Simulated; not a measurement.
# Cd4Be4Eu2, PBE: a self-consistent calculation at fixed positions

Program: an electronic-structure code (development build), plane waves with its own PAW datasets. The cell is a known structure type with other elements put in, at an estimated volume. It was generated, and needn't be a real material.

## Input

Lengths are in Å, energies in eV and positions fractional. Keys for the starting density, mixing and convergence are left out.

```yaml
crystal:
  lattice:
    - [0.0, 8.42808419, 0.0]
    - [4.21404209, 0.0, 0.0]
    - [2.10702055, 2.10702055, -5.12941538]
  atoms:
    - { symbol: Cd, position: [0.375, 0.25, 0.5] }
    - { symbol: Cd, position: [0.875, 0.25, 0.5] }
    - { symbol: Cd, position: [0.125, 0.75, 0.5] }
    - { symbol: Cd, position: [0.625, 0.75, 0.5] }
    - { symbol: Be, position: [0.189, 0.378, 0.244] }
    - { symbol: Be, position: [0.689, 0.378, 0.244] }
    - { symbol: Be, position: [0.311, 0.622, 0.756] }
    - { symbol: Be, position: [0.811, 0.622, 0.756] }
    - { symbol: Eu, position: [0.0, 0.0, 0.0], spin: 7.0 }
    - { symbol: Eu, position: [0.5, 0.0, 0.0], spin: -7.0 }
kpoints:
  mp_grid: { grid: [3, 5, 4], shift: [0.5, 0.5, 0.0] }
magnetization:
  spin_polarized: true
scf:
  occupations: { method: fermi_dirac }
hamiltonian:
  pseudopotentials: { kind: paw }
  xc: pbe
basis:
  ecutwfc: 420
```

## Result

- Free energy: -50920.7855 eV per cell, -5092.0785 eV per atom (its zero depends on the PAW datasets)
- Energy extrapolated to zero smearing: -50920.6189 eV per cell
- Valence electrons: 122
- k-points at the start of the run: 31
- Spin: collinear
- Total spin moment of the cell: about 0.0 μB

Electrons near each atom are the smooth valence density's integral over a sphere (radii in Å: Cd 1.40, Be 1.31, Eu 1.40). The spheres may overlap, only waves up to 11 Å⁻¹ are summed, and the values aren't ionic charges. The spin moments are the program's own, from other spheres that don't overlap.

| Atom | Electrons | Spin moment, μB |
|---|---|---|
| Cd 1 | 19.01 | 0.00 |
| Cd 2 | 19.01 | 0.00 |
| Cd 3 | 19.01 | 0.00 |
| Cd 4 | 19.01 | 0.00 |
| Be 5 | 1.81 | 0.00 |
| Be 6 | 1.81 | 0.00 |
| Be 7 | 1.81 | 0.00 |
| Be 8 | 1.81 | 0.00 |
| Eu 9 | 14.75 | 6.66 |
| Eu 10 | 14.75 | -6.66 |

Long-wave Fourier components of the smooth valence density, as its integral over the cell times exp(-iG·r), in electrons:

| h k l | d, Å | Re | Im |
|---|---|---|---|
| 0 0 1 | 5.129 | -41.4 | 0.00 |
| 2 0 0 | 3.898 | 20.6 | 0.00 |
| 0 1 1 | 3.898 | 20.6 | 0.00 |
| 0 1 0 | 3.898 | 20.6 | 0.00 |
| 2 0 1 | 3.898 | 20.6 | 0.00 |
| 2 1 1 | 2.980 | -32.2 | 0.00 |
| 2 -1 0 | 2.980 | -32.2 | 0.00 |
| 2 0 -1 | 2.655 | 18.2 | 0.00 |
| 0 1 2 | 2.655 | 18.2 | 0.00 |
| 0 1 -1 | 2.655 | 18.2 | 0.00 |
| 2 0 2 | 2.655 | 18.2 | 0.00 |
| 2 1 0 | 2.577 | 64.5 | 0.00 |
| 2 -1 -1 | 2.577 | 64.5 | 0.00 |
| 2 1 2 | 2.577 | 64.5 | 0.00 |

This state isn't known to be the ground state.
